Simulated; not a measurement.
# Be2K2F8Pb, PBE: a self-consistent calculation at fixed positions

Program: an electronic-structure code (development build), plane waves with its own PAW datasets. The cell is strained, with displaced atoms. It was generated, and needn't be a real material.

## Input

Lengths are in Å, energies in eV and positions fractional. Keys for the starting density, mixing and convergence are left out.

```yaml
crystal:
  lattice:
    - [5.533648, 0.032108, 0.018732]
    - [-2.739018, 4.849718, -0.018498]
    - [-2.734091, 1.592657, 6.823314]
  atoms:
    - { symbol: Be, position: [0.407088, 0.618051, 0.225779] }
    - { symbol: Be, position: [0.610144, 0.436887, 0.773919] }
    - { symbol: K, position: [0.204498, 0.79608, 0.601032] }
    - { symbol: K, position: [0.7738, 0.184002, 0.371393] }
    - { symbol: F, position: [0.364674, 0.685339, 0.982377] }
    - { symbol: F, position: [0.647483, 0.30606, 0.0311] }
    - { symbol: Pb, position: [0.005997, 0.01346, 0.997098] }
    - { symbol: F, position: [0.32494, 0.73274, 0.294352] }
    - { symbol: F, position: [0.328548, 0.246738, 0.304029] }
    - { symbol: F, position: [0.773741, 0.746344, 0.284179] }
    - { symbol: F, position: [0.710355, 0.25627, 0.698726] }
    - { symbol: F, position: [0.254486, 0.27357, 0.705857] }
    - { symbol: F, position: [0.711494, 0.761439, 0.706758] }
kpoints:
  mp_grid: { grid: [4, 4, 3], shift: [0.5, 0.5, 0.0] }
magnetization:
  spin_polarized: false
scf:
  occupations: { method: fermi_dirac }
  lower_state_search: "off"
hamiltonian:
  pseudopotentials: { kind: paw }
  xc: pbe
basis:
  ecutwfc: 420
```

## Result

- Free energy: -21648.4070 eV per cell, -1665.2621 eV per atom (its zero depends on the PAW datasets)
- Energy extrapolated to zero smearing: -21648.4070 eV per cell
- Valence electrons: 92
- k-points at the start of the run: 24
- Spin: not polarised

Electrons near each atom are the smooth valence density's integral over a sphere (radii in Å: Be 1.31, K 1.40, F 0.96, Pb 1.40). The spheres may overlap, only waves up to 11 Å⁻¹ are summed, and the values aren't ionic charges.

| Atom | Electrons |
|---|---|
| Be 1 | 5.92 |
| Be 2 | 3.96 |
| K 3 | 7.86 |
| K 4 | 7.91 |
| F 5 | 6.71 |
| F 6 | 6.70 |
| Pb 7 | 11.64 |
| F 8 | 6.88 |
| F 9 | 6.70 |
| F 10 | 6.72 |
| F 11 | 6.71 |
| F 12 | 6.72 |
| F 13 | 6.75 |

Long-wave Fourier components of the smooth valence density, as its integral over the cell times exp(-iG·r), in electrons:

| h k l | d, Å | Re | Im |
|---|---|---|---|
| 0 0 1 | 6.836 | 2.71 | -1.44 |
| 0 1 0 | 4.738 | 7.05 | -0.48 |
| 1 0 0 | 4.709 | -4.99 | 1.20 |
| 1 -1 -1 | 4.653 | 6.14 | 0.25 |
| 0 1 1 | 4.389 | 5.31 | -1.31 |
| 1 0 -1 | 4.366 | 3.27 | -1.81 |
| 1 -1 0 | 4.350 | 5.99 | 1.05 |
| 0 1 -1 | 3.536 | -1.95 | 0.02 |
| 1 0 1 | 3.524 | -0.07 | 2.89 |
| 1 -1 -2 | 3.485 | -1.11 | -1.74 |
| 0 0 2 | 3.418 | -9.83 | -0.81 |
| 0 1 2 | 3.130 | 7.36 | 1.29 |
| 1 -1 1 | 3.127 | 7.90 | 2.31 |
| 1 0 -2 | 3.121 | 8.87 | -2.27 |

This state isn't known to be the ground state.
